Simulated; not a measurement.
# Ca2O10RbTa3, a composed functional: a self-consistent calculation at fixed positions

Program: an electronic-structure code (development build), plane waves with its own PAW datasets. The cell is a known structure type with other elements put in, at an estimated volume, with no exact symmetry. It was generated, and needn't be a real material.

## Input

Lengths are in Å, energies in eV and positions fractional. Keys for the starting density, mixing and convergence are left out.

```yaml
crystal:
  lattice:
    - [4.0068314, 0.04566106, -0.06842263]
    - [0.04566106, 3.87694834, -0.08432394]
    - [-0.26685824, -0.32887536, 15.79574708]
  atoms:
    - { symbol: Ca, position: [0.496524, 0.495191, 0.14646] }
    - { symbol: Ca, position: [0.50521, 0.506408, 0.856658] }
    - { symbol: O, position: [0.980189, 0.987719, 0.402898] }
    - { symbol: O, position: [0.010941, 0.006353, 0.597744] }
    - { symbol: O, position: [0.002217, 0.514742, 0.263539] }
    - { symbol: O, position: [0.486521, 0.995092, 0.265013] }
    - { symbol: O, position: [0.009549, 0.509468, 0.736436] }
    - { symbol: O, position: [0.509874, 0.996147, 0.736412] }
    - { symbol: O, position: [0.996621, 0.506841, 0.996073] }
    - { symbol: O, position: [0.498564, 0.992693, 0.000526] }
    - { symbol: O, position: [0.991096, 0.993056, 0.120032] }
    - { symbol: O, position: [0.000375, 0.017677, 0.878307] }
    - { symbol: Rb, position: [0.496058, 0.507442, 0.504542] }
    - { symbol: Ta, position: [0.985677, 0.990267, 0.999635] }
    - { symbol: Ta, position: [0.991633, 0.997339, 0.281606] }
    - { symbol: Ta, position: [0.003188, 0.009781, 0.718399] }
kpoints:
  mp_grid: { grid: [5, 5, 2], shift: [0.0, 0.5, 0.0] }
magnetization:
  spin_polarized: false
scf:
  occupations: { method: fermi_dirac }
  lower_state_search: "off"
hamiltonian:
  pseudopotentials: { kind: paw }
  xc: { exchange: slater, correlation: pbe }
basis:
  ecutwfc: 420
```

## Result

- Free energy: -40916.1602 eV per cell, -2557.2600 eV per atom (its zero depends on the PAW datasets)
- Energy extrapolated to zero smearing: -40916.1601 eV per cell
- Valence electrons: 128
- k-points at the start of the run: 26
- Spin: not polarised

Electrons near each atom are the smooth valence density's integral over a sphere (radii in Å: Ca 1.40, O 0.95, Rb 1.40, Ta 1.40). The spheres may overlap, only waves up to 11 Å⁻¹ are summed, and the values aren't ionic charges.

| Atom | Electrons |
|---|---|
| Ca 1 | 8.29 |
| Ca 2 | 8.29 |
| O 3 | 5.51 |
| O 4 | 5.53 |
| O 5 | 5.74 |
| O 6 | 5.67 |
| O 7 | 5.73 |
| O 8 | 5.67 |
| O 9 | 5.77 |
| O 10 | 5.70 |
| O 11 | 5.64 |
| O 12 | 5.63 |
| Rb 13 | 7.41 |
| Ta 14 | 12.36 |
| Ta 15 | 11.86 |
| Ta 16 | 11.84 |

Long-wave Fourier components of the smooth valence density, as its integral over the cell times exp(-iG·r), in electrons:

| h k l | d, Å | Re | Im |
|---|---|---|---|
| 0 0 1 | 15.778 | 19.4 | 0.37 |
| 0 0 2 | 7.889 | -12.9 | 0.05 |
| 0 0 3 | 5.259 | 12.5 | 1.25 |
| 1 0 0 | 4.004 | 26.6 | 1.10 |
| 0 0 4 | 3.945 | 24.8 | 0.04 |
| 1 0 -1 | 3.912 | 0.78 | 0.80 |
| 0 1 0 | 3.874 | 26.1 | 1.85 |
| 1 0 1 | 3.851 | 1.85 | 1.10 |
| 0 1 -1 | 3.799 | -0.20 | 0.51 |
| 0 1 1 | 3.726 | 2.43 | 0.14 |
| 1 0 -2 | 3.620 | -3.44 | 0.56 |
| 0 1 -2 | 3.536 | -3.87 | 0.46 |
| 1 0 2 | 3.524 | -5.47 | 1.39 |
| 0 1 2 | 3.421 | -4.62 | 0.49 |

This state isn't known to be the ground state.
